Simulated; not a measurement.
# Dy4B7Al, PBE: a self-consistent calculation at fixed positions

Program: an electronic-structure code (development build), plane waves with its own PAW datasets. The cell is a crystal's, with a point defect. It was generated, and needn't be a real material.

## Input

Lengths are in Å, energies in eV and positions fractional. Keys for the starting density, mixing and convergence are left out.

```yaml
crystal:
  lattice:
    - [3.272498, 0.050445, -3.868125]
    - [-3.31601, 5.830734, -0.11207]
    - [1.794189, 2.918427, 3.965954]
  atoms:
    - { symbol: Dy, position: [0.011036, 0.012806, 0.010011] }
    - { symbol: Dy, position: [0.995654, 0.501182, 0.991698] }
    - { symbol: Dy, position: [0.49196, 0.736276, 0.487055] }
    - { symbol: Dy, position: [0.505039, 0.249166, 0.502893] }
    - { symbol: B, position: [0.444056, 0.883566, 0.921354] }
    - { symbol: B, position: [0.415651, 0.361412, 0.926788] }
    - { symbol: B, position: [0.926468, 0.131933, 0.422337] }
    - { symbol: Al, position: [0.918301, 0.630526, 0.40156] }
    - { symbol: B, position: [0.089555, 0.376252, 0.567256] }
    - { symbol: B, position: [0.090649, 0.871143, 0.579191] }
    - { symbol: B, position: [0.59386, 0.618956, 0.093962] }
    - { symbol: B, position: [0.595383, 0.107196, 0.094546] }
kpoints:
  mp_grid: { grid: [4, 3, 4], shift: [0.5, 0.5, 0.5] }
magnetization:
  spin_polarized: false
scf:
  occupations: { method: fermi_dirac }
  lower_state_search: "off"
hamiltonian:
  pseudopotentials: { kind: paw }
  xc: pbe
basis:
  ecutwfc: 420
```

## Result

- Free energy: -44038.0555 eV per cell, -3669.8380 eV per atom (its zero depends on the PAW datasets)
- Energy extrapolated to zero smearing: -44036.7101 eV per cell
- Valence electrons: 104
- k-points at the start of the run: 24
- Spin: not polarised

Electrons near each atom are the smooth valence density's integral over a sphere (radii in Å: Dy 1.40, B 1.15, Al 1.40). The spheres may overlap, only waves up to 11 Å⁻¹ are summed, and the values aren't ionic charges.

| Atom | Electrons |
|---|---|
| Dy 1 | 18.07 |
| Dy 2 | 18.08 |
| Dy 3 | 18.11 |
| Dy 4 | 18.06 |
| B 5 | 2.80 |
| B 6 | 2.73 |
| B 7 | 2.82 |
| Al 8 | 3.45 |
| B 9 | 2.96 |
| B 10 | 2.87 |
| B 11 | 2.96 |
| B 12 | 2.88 |

Long-wave Fourier components of the smooth valence density, as its integral over the cell times exp(-iG·r), in electrons:

| h k l | d, Å | Re | Im |
|---|---|---|---|
| 0 1 0 | 6.246 | -0.95 | -1.67 |
| 0 0 1 | 4.786 | 0.30 | -1.74 |
| 1 0 0 | 4.634 | -0.51 | -0.97 |
| 0 1 1 | 4.283 | 2.46 | -2.21 |
| 1 -1 0 | 4.175 | 0.18 | 0.47 |
| 1 -1 -1 | 4.070 | -1.93 | 1.13 |
| 1 0 -1 | 3.942 | 44.9 | -0.36 |
| 0 1 -1 | 3.449 | -0.27 | 1.06 |
| 1 1 0 | 3.389 | 2.14 | -2.37 |
| 0 2 0 | 3.123 | 0.17 | -3.85 |
| 1 -2 -1 | 3.048 | 0.30 | 5.56 |
| 1 0 1 | 2.935 | 44.4 | 1.61 |
| 0 2 1 | 2.928 | 44.5 | -0.25 |
| 1 -2 0 | 2.894 | 43.7 | -0.64 |

This state isn't known to be the ground state.
